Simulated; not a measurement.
# InKRb2Te6, a composed functional: a self-consistent calculation at fixed positions

Program: an electronic-structure code (development build), plane waves with its own PAW datasets. The cell is a known structure type with other elements put in, at an estimated volume. It was generated, and needn't be a real material.

## Input

Lengths are in Å, energies in eV and positions fractional. Keys for the starting density, mixing and convergence are left out.

```yaml
crystal:
  lattice:
    - [0.0, 5.411457, 5.411457]
    - [5.411457, 0.0, 5.411457]
    - [5.411457, 5.411457, 0.0]
  atoms:
    - { symbol: In, position: [0.0, 0.0, 0.0] }
    - { symbol: K, position: [0.5, 0.5, 0.5] }
    - { symbol: Rb, position: [0.25, 0.25, 0.25] }
    - { symbol: Rb, position: [0.75, 0.75, 0.75] }
    - { symbol: Te, position: [0.228, 0.228, 0.772] }
    - { symbol: Te, position: [0.772, 0.772, 0.228] }
    - { symbol: Te, position: [0.772, 0.228, 0.228] }
    - { symbol: Te, position: [0.228, 0.772, 0.772] }
    - { symbol: Te, position: [0.228, 0.772, 0.228] }
    - { symbol: Te, position: [0.772, 0.228, 0.772] }
kpoints:
  mp_grid: { grid: [3, 3, 3], shift: [0.0, 0.0, 0.0] }
magnetization:
  spin_polarized: false
scf:
  occupations: { method: fermi_dirac }
  lower_state_search: "off"
hamiltonian:
  pseudopotentials: { kind: paw }
  xc: { exchange: r2scan, correlation: pbe }
basis:
  ecutwfc: 500
```

## Result

- Free energy: -55673.0173 eV per cell, -5567.3017 eV per atom (its zero depends on the PAW datasets)
- Energy extrapolated to zero smearing: -55672.8544 eV per cell
- Valence electrons: 136
- k-points at the start of the run: 4
- Spin: not polarised

Electrons near each atom are the smooth valence density's integral over a sphere (radii in Å: In 1.40, K 1.40, Rb 1.40, Te 1.40). The spheres may overlap, only waves up to 11 Å⁻¹ are summed, and the values aren't ionic charges.

| Atom | Electrons |
|---|---|
| In 1 | 12.51 |
| K 2 | 8.09 |
| Rb 3 | 7.48 |
| Rb 4 | 7.48 |
| Te 5 | 14.21 |
| Te 6 | 14.21 |
| Te 7 | 14.21 |
| Te 8 | 14.21 |
| Te 9 | 14.21 |
| Te 10 | 14.21 |

Long-wave Fourier components of the smooth valence density, as its integral over the cell times exp(-iG·r), in electrons:

| h k l | d, Å | Re | Im |
|---|---|---|---|
| 0 0 1 | 6.249 | 15.0 | 0.00 |
| 0 1 0 | 6.249 | 15.0 | 0.00 |
| 1 0 0 | 6.249 | 15.0 | 0.00 |
| 1 1 1 | 6.249 | 15.0 | 0.00 |
| 0 1 1 | 5.412 | 31.8 | 0.00 |
| 1 0 1 | 5.412 | 31.8 | 0.00 |
| 1 1 0 | 5.412 | 31.8 | 0.00 |
| 0 1 -1 | 3.826 | 4.85 | 0.00 |
| 1 0 -1 | 3.826 | 4.85 | 0.00 |
| 1 1 2 | 3.826 | 4.85 | 0.00 |
| 1 2 1 | 3.826 | 4.85 | 0.00 |
| 1 -1 0 | 3.826 | 4.85 | 0.00 |
| 2 1 1 | 3.826 | 4.85 | 0.00 |
| 0 1 2 | 3.263 | 0.15 | 0.00 |

This state isn't known to be the ground state.
